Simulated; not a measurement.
# C4Lu2Zr2N2Br2, r2SCAN: a self-consistent calculation at fixed positions

Program: an electronic-structure code (development build), plane waves with its own PAW datasets. The cell is a stack of two films. It was generated, and needn't be a real material.

## Input

Lengths are in Å, energies in eV and positions fractional. Keys for the starting density, mixing and convergence are left out.

```yaml
crystal:
  lattice:
    - [3.825393, 0.000164, -0.019033]
    - [0.000151, 3.536504, 0.071056]
    - [-0.077531, 0.315855, 16.069292]
  atoms:
    - { symbol: C, position: [0.405489, 0.40467, 0.149765] }
    - { symbol: C, position: [0.898117, 0.422363, 0.336417] }
    - { symbol: C, position: [0.409828, 0.404005, 0.026985] }
    - { symbol: C, position: [0.875467, 0.42151, 0.206424] }
    - { symbol: Lu, position: [0.917835, 0.912535, 0.090523] }
    - { symbol: Lu, position: [0.3924, 0.898902, 0.271024] }
    - { symbol: Zr, position: [0.691397, 0.718847, 0.72471] }
    - { symbol: Zr, position: [0.197594, 0.251205, 0.612707] }
    - { symbol: "N", position: [0.680438, 0.240069, 0.650007] }
    - { symbol: "N", position: [0.195877, 0.696893, 0.692493] }
    - { symbol: Br, position: [0.697496, 0.237599, 0.883462] }
    - { symbol: Br, position: [0.17563, 0.728724, 0.460738] }
kpoints:
  mp_grid: { grid: [5, 5, 2], shift: [0.0, 0.5, 0.5] }
magnetization:
  spin_polarized: false
scf:
  occupations: { method: fermi_dirac }
  lower_state_search: "off"
hamiltonian:
  pseudopotentials: { kind: paw }
  xc: r2scan
basis:
  ecutwfc: 500
```

## Result

- Free energy: -45239.6648 eV per cell, -3769.9721 eV per atom (its zero depends on the PAW datasets)
- Energy extrapolated to zero smearing: -45239.6193 eV per cell
- Valence electrons: 114
- k-points at the start of the run: 25
- Spin: not polarised

Electrons near each atom are the smooth valence density's integral over a sphere (radii in Å: C 1.06, Lu 1.40, Zr 1.40, N 1.02, Br 1.40). The spheres may overlap, only waves up to 11 Å⁻¹ are summed, and the values aren't ionic charges.

| Atom | Electrons |
|---|---|
| C 1 | 3.46 |
| C 2 | 3.25 |
| C 3 | 3.26 |
| C 4 | 3.44 |
| Lu 5 | 22.74 |
| Lu 6 | 22.72 |
| Zr 7 | 10.52 |
| Zr 8 | 10.49 |
| N 9 | 5.24 |
| N 10 | 5.23 |
| Br 11 | 6.03 |
| Br 12 | 6.08 |

Long-wave Fourier components of the smooth valence density, as its integral over the cell times exp(-iG·r), in electrons:

| h k l | d, Å | Re | Im |
|---|---|---|---|
| 0 0 1 | 16.059 | 5.87 | -18.0 |
| 0 0 2 | 8.030 | -22.6 | -30.7 |
| 0 0 3 | 5.353 | 16.3 | -2.37 |
| 0 0 4 | 4.015 | -2.12 | -11.4 |
| 1 0 0 | 3.825 | 1.14 | -2.03 |
| 1 0 -1 | 3.729 | 18.0 | 14.4 |
| 1 0 1 | 3.713 | -1.63 | 17.9 |
| 0 1 0 | 3.534 | 19.0 | 14.8 |
| 0 1 1 | 3.481 | 22.9 | -15.4 |
| 1 0 -2 | 3.467 | 16.4 | 19.7 |
| 1 0 2 | 3.440 | 23.7 | -11.7 |
| 0 1 -1 | 3.423 | -3.46 | 22.5 |
| 0 1 2 | 3.283 | -3.69 | -18.8 |
| 0 0 5 | 3.212 | -31.4 | -24.5 |

This state isn't known to be the ground state.
